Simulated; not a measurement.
# Hf3Br3Mo2Al2B2, a composed functional: a self-consistent calculation at fixed positions

Program: an electronic-structure code (development build), plane waves with its own PAW datasets. The cell is a stack of two films. It was generated, and needn't be a real material.

## Input

Lengths are in Å, energies in eV and positions fractional. Keys for the starting density, mixing and convergence are left out.

```yaml
crystal:
  lattice:
    - [3.792271, 0.018564, -0.002861]
    - [1.1187, 3.529645, 0.025655]
    - [-0.014959, 0.147906, 19.975962]
  atoms:
    - { symbol: Hf, position: [0.319621, 0.473386, 0.17006] }
    - { symbol: Hf, position: [0.646704, 0.816709, 0.392662] }
    - { symbol: Hf, position: [0.958732, 0.168024, 0.620731] }
    - { symbol: Br, position: [0.651242, 0.840467, 0.055237] }
    - { symbol: Br, position: [0.002591, 0.134578, 0.28349] }
    - { symbol: Br, position: [0.304099, 0.497596, 0.505969] }
    - { symbol: Mo, position: [0.876276, 0.936038, 0.889491] }
    - { symbol: Mo, position: [0.354462, 0.957456, 0.790801] }
    - { symbol: Al, position: [0.847777, 0.436428, 0.723795] }
    - { symbol: Al, position: [0.330909, 0.453218, 0.949125] }
    - { symbol: B, position: [0.354099, 0.448161, 0.859111] }
    - { symbol: B, position: [0.851686, 0.431156, 0.816743] }
kpoints:
  mp_grid: { grid: [5, 5, 1], shift: [0.0, 0.5, 0.5] }
magnetization:
  spin_polarized: false
scf:
  occupations: { method: cold, width: 0.0302 }
  lower_state_search: "off"
hamiltonian:
  pseudopotentials: { kind: paw }
  xc: { exchange: pbe, correlation: pbe }
basis:
  ecutwfc: 420
```

## Result

- Free energy: -66803.7481 eV per cell, -5566.9790 eV per atom (its zero depends on the PAW datasets)
- Energy extrapolated to zero smearing: -66803.7489 eV per cell
- Valence electrons: 139
- k-points at the start of the run: 13
- Spin: not polarised

Electrons near each atom are the smooth valence density's integral over a sphere (radii in Å: Hf 1.40, Br 1.40, Mo 1.40, Al 1.40, B 1.15). The spheres may overlap, only waves up to 11 Å⁻¹ are summed, and the values aren't ionic charges.

| Atom | Electrons |
|---|---|
| Hf 1 | 23.55 |
| Hf 2 | 23.58 |
| Hf 3 | 23.85 |
| Br 4 | 5.99 |
| Br 5 | 6.03 |
| Br 6 | 6.03 |
| Mo 7 | 12.90 |
| Mo 8 | 12.86 |
| Al 9 | 2.89 |
| Al 10 | 2.57 |
| B 11 | 3.22 |
| B 12 | 3.16 |

Long-wave Fourier components of the smooth valence density, as its integral over the cell times exp(-iG·r), in electrons:

| h k l | d, Å | Re | Im |
|---|---|---|---|
| 0 0 1 | 19.974 | -8.74 | 1.27 |
| 0 0 2 | 9.987 | -13.0 | 1.45 |
| 0 0 3 | 6.658 | -14.2 | 0.66 |
| 0 0 4 | 4.994 | -47.0 | 11.6 |
| 0 0 5 | 3.995 | 39.4 | 1.82 |
| 1 0 0 | 3.609 | 0.43 | 1.53 |
| 1 0 -1 | 3.556 | -1.25 | -39.0 |
| 1 0 1 | 3.548 | -12.8 | 7.96 |
| 0 1 0 | 3.524 | 11.1 | 1.81 |
| 0 1 1 | 3.479 | 4.24 | 27.4 |
| 0 1 -1 | 3.461 | -25.3 | -21.4 |
| 1 0 -2 | 3.401 | 25.2 | 33.4 |
| 1 0 2 | 3.388 | -22.3 | -0.01 |
| 0 1 2 | 3.339 | -31.9 | 30.7 |

This state isn't known to be the ground state.
